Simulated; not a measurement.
# Sn4O12Ba4, PBEsol +U: a self-consistent calculation at fixed positions

Program: an electronic-structure code (development build), plane waves with its own PAW datasets. The cell is a crystal's, with a point defect. It was generated, and needn't be a real material.

## Input

Lengths are in Å, energies in eV and positions fractional. Keys for the starting density, mixing and convergence are left out.

```yaml
crystal:
  lattice:
    - [4.12410849, 4.12410849, 0.0]
    - [-4.12410849, 4.12410849, 0.0]
    - [0.0, 0.0, 8.24821697]
  atoms:
    - { symbol: Sn, position: [0.0, 0.0, 0.0] }
    - { symbol: Sn, position: [0.0, 0.0, 0.5] }
    - { symbol: Sn, position: [0.5, 0.5, 0.013340251] }
    - { symbol: Sn, position: [0.5, 0.5, 0.486659749] }
    - { symbol: O, position: [0.25, 0.75, 0.0] }
    - { symbol: O, position: [0.25, 0.75, 0.5] }
    - { symbol: O, position: [0.75, 0.25, 0.0] }
    - { symbol: O, position: [0.75, 0.25, 0.5] }
    - { symbol: O, position: [0.25, 0.25, 0.0] }
    - { symbol: O, position: [0.25, 0.25, 0.5] }
    - { symbol: O, position: [0.75, 0.75, 0.0] }
    - { symbol: O, position: [0.75, 0.75, 0.5] }
    - { symbol: O, position: [0.0, 0.0, 0.25] }
    - { symbol: O, position: [0.0, 0.0, 0.75] }
    - { symbol: O, position: [0.5, 0.5, 0.25] }
    - { symbol: O, position: [0.5, 0.5, 0.75], spin: 1.0 }
    - { symbol: Ba, position: [0.5, 0.0, 0.25] }
    - { symbol: Ba, position: [0.5, 0.0, 0.75] }
    - { symbol: Ba, position: [0.0, 0.5, 0.25] }
    - { symbol: Ba, position: [0.0, 0.5, 0.75] }
kpoints:
  mp_grid: { grid: [3, 3, 3], shift: [0.5, 0.5, 0.5] }
magnetization:
  spin_polarized: true
scf:
  occupations: { method: gaussian, width: 0.0256 }
hamiltonian:
  pseudopotentials: { kind: paw }
  xc: pbesol
  hubbard:
    projectors: all-electron-ortho-atomic
    sites: [{ species: O, l: p, u_eff: 5.67 }]
basis:
  ecutwfc: 420
total_charge: 1
```

## Result

- Free energy: -53982.8686 eV per cell, -2699.1434 eV per atom (its zero depends on the PAW datasets)
- Energy extrapolated to zero smearing: -53982.8686 eV per cell
- Valence electrons: 167
- k-points at the start of the run: 14 (the crystal's symmetry wasn't imposed)
- Spin: collinear
- Total spin moment of the cell: about 1.0 μB

Electrons near each atom are the smooth valence density's integral over a sphere (radii in Å: Sn 1.40, O 0.95, Ba 1.40). The spheres may overlap, only waves up to 11 Å⁻¹ are summed, and the values aren't ionic charges. The spin moments are the program's own, from other spheres that don't overlap.

| Atom | Electrons | Spin moment, μB |
|---|---|---|
| Sn 1 | 12.63 | 0.00 |
| Sn 2 | 12.63 | 0.00 |
| Sn 3 | 12.70 | 0.00 |
| Sn 4 | 12.70 | 0.00 |
| O 5 | 5.76 | 0.00 |
| O 6 | 5.76 | 0.00 |
| O 7 | 5.76 | 0.00 |
| O 8 | 5.76 | 0.00 |
| O 9 | 5.75 | 0.02 |
| O 10 | 5.75 | 0.02 |
| O 11 | 5.75 | 0.02 |
| O 12 | 5.75 | 0.02 |
| O 13 | 5.76 | 0.01 |
| O 14 | 5.76 | 0.00 |
| O 15 | 5.85 | 0.00 |
| O 16 | 5.48 | 0.82 |
| Ba 17 | 7.34 | 0.00 |
| Ba 18 | 7.33 | 0.01 |
| Ba 19 | 7.34 | 0.00 |
| Ba 20 | 7.33 | 0.01 |

Long-wave Fourier components of the smooth valence density, as its integral over the cell times exp(-iG·r), in electrons:

| h k l | d, Å | Re | Im |
|---|---|---|---|
| 0 0 1 | 8.248 | 0.00 | -2.29 |
| 0 1 0 | 5.832 | 0.29 | 0.00 |
| 1 0 0 | 5.832 | 0.29 | 0.00 |
| 0 1 1 | 4.762 | 0.00 | 2.04 |
| 0 1 -1 | 4.762 | 0.00 | -2.04 |
| 1 0 1 | 4.762 | 0.00 | 2.04 |
| 1 0 -1 | 4.762 | 0.00 | -2.04 |
| 1 1 0 | 4.124 | 39.0 | 0.00 |
| 1 -1 0 | 4.124 | 38.8 | 0.00 |
| 0 0 2 | 4.124 | 39.3 | 0.00 |
| 1 1 1 | 3.689 | 0.00 | -1.72 |
| 1 1 -1 | 3.689 | 0.00 | 1.72 |
| 1 -1 1 | 3.689 | 0.00 | -1.85 |
| 1 -1 -1 | 3.689 | 0.00 | 1.85 |

This state isn't known to be the ground state.
